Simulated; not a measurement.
# Ca10Li6, r2SCAN: a self-consistent calculation at fixed positions

Program: an electronic-structure code (development build), plane waves with its own PAW datasets. The cell is a known structure type with other elements put in, at an estimated volume. It was generated, and needn't be a real material.

## Input

Lengths are in Å, energies in eV and positions fractional. Keys for the starting density, mixing and convergence are left out.

```yaml
crystal:
  lattice:
    - [0.0, 7.51655, 0.0]
    - [7.51655, 0.0, 0.0]
    - [3.758275, 3.758275, -6.746905]
  atoms:
    - { symbol: Ca, position: [0.8112, 0.3112, 0.7066] }
    - { symbol: Ca, position: [0.3112, 0.4822, 0.7066] }
    - { symbol: Ca, position: [0.4822, 0.9822, 0.7066] }
    - { symbol: Ca, position: [0.9822, 0.8112, 0.7066] }
    - { symbol: Ca, position: [0.6888, 0.5178, 0.2934] }
    - { symbol: Ca, position: [0.1888, 0.6888, 0.2934] }
    - { symbol: Ca, position: [0.0178, 0.1888, 0.2934] }
    - { symbol: Ca, position: [0.5178, 0.0178, 0.2934] }
    - { symbol: Ca, position: [0.0, 0.0, 0.0] }
    - { symbol: Ca, position: [0.5, 0.5, 0.0] }
    - { symbol: Li, position: [0.25, 0.25, 0.5] }
    - { symbol: Li, position: [0.75, 0.75, 0.5] }
    - { symbol: Li, position: [0.8677, 0.3677, 0.0] }
    - { symbol: Li, position: [0.3677, 0.1323, 0.0] }
    - { symbol: Li, position: [0.1323, 0.6323, 0.0] }
    - { symbol: Li, position: [0.6323, 0.8677, 0.0] }
kpoints:
  mp_grid: { grid: [3, 3, 3], shift: [0.0, 0.0, 0.0] }
magnetization:
  spin_polarized: false
scf:
  occupations: { method: fermi_dirac }
  lower_state_search: "off"
hamiltonian:
  pseudopotentials: { kind: paw }
  xc: r2scan
basis:
  ecutwfc: 500
```

## Result

- Free energy: -19441.8932 eV per cell, -1215.1183 eV per atom (its zero depends on the PAW datasets)
- Energy extrapolated to zero smearing: -19441.6421 eV per cell
- Valence electrons: 118
- k-points at the start of the run: 6
- Spin: not polarised

Electrons near each atom are the smooth valence density's integral over a sphere (radii in Å: Ca 1.40, Li 1.40). The spheres may overlap, only waves up to 11 Å⁻¹ are summed, and the values aren't ionic charges.

| Atom | Electrons |
|---|---|
| Ca 1 | 8.47 |
| Ca 2 | 8.47 |
| Ca 3 | 8.47 |
| Ca 4 | 8.47 |
| Ca 5 | 8.47 |
| Ca 6 | 8.47 |
| Ca 7 | 8.47 |
| Ca 8 | 8.47 |
| Ca 9 | 8.55 |
| Ca 10 | 8.55 |
| Li 11 | 2.74 |
| Li 12 | 2.74 |
| Li 13 | 2.87 |
| Li 14 | 2.87 |
| Li 15 | 2.87 |
| Li 16 | 2.87 |

Long-wave Fourier components of the smooth valence density, as its integral over the cell times exp(-iG·r), in electrons:

| h k l | d, Å | Re | Im |
|---|---|---|---|
| 0 0 1 | 6.747 | 4.05 | 0.00 |
| 1 1 1 | 5.315 | -0.31 | 0.00 |
| 1 -1 0 | 5.315 | -0.31 | 0.00 |
| 1 1 0 | 4.175 | 9.41 | 0.00 |
| 1 1 2 | 4.175 | 9.41 | 0.00 |
| 1 -1 1 | 4.175 | 9.41 | 0.00 |
| 1 -1 -1 | 4.175 | 9.41 | 0.00 |
| 0 2 1 | 3.758 | -8.47 | 0.00 |
| 2 0 1 | 3.758 | -8.47 | 0.00 |
| 0 0 2 | 3.373 | -17.7 | 0.00 |
| 0 2 0 | 3.283 | 13.4 | 0.00 |
| 0 2 2 | 3.283 | 13.4 | 0.00 |
| 2 0 0 | 3.283 | 13.4 | 0.00 |
| 2 0 2 | 3.283 | 13.4 | 0.00 |

This state isn't known to be the ground state.
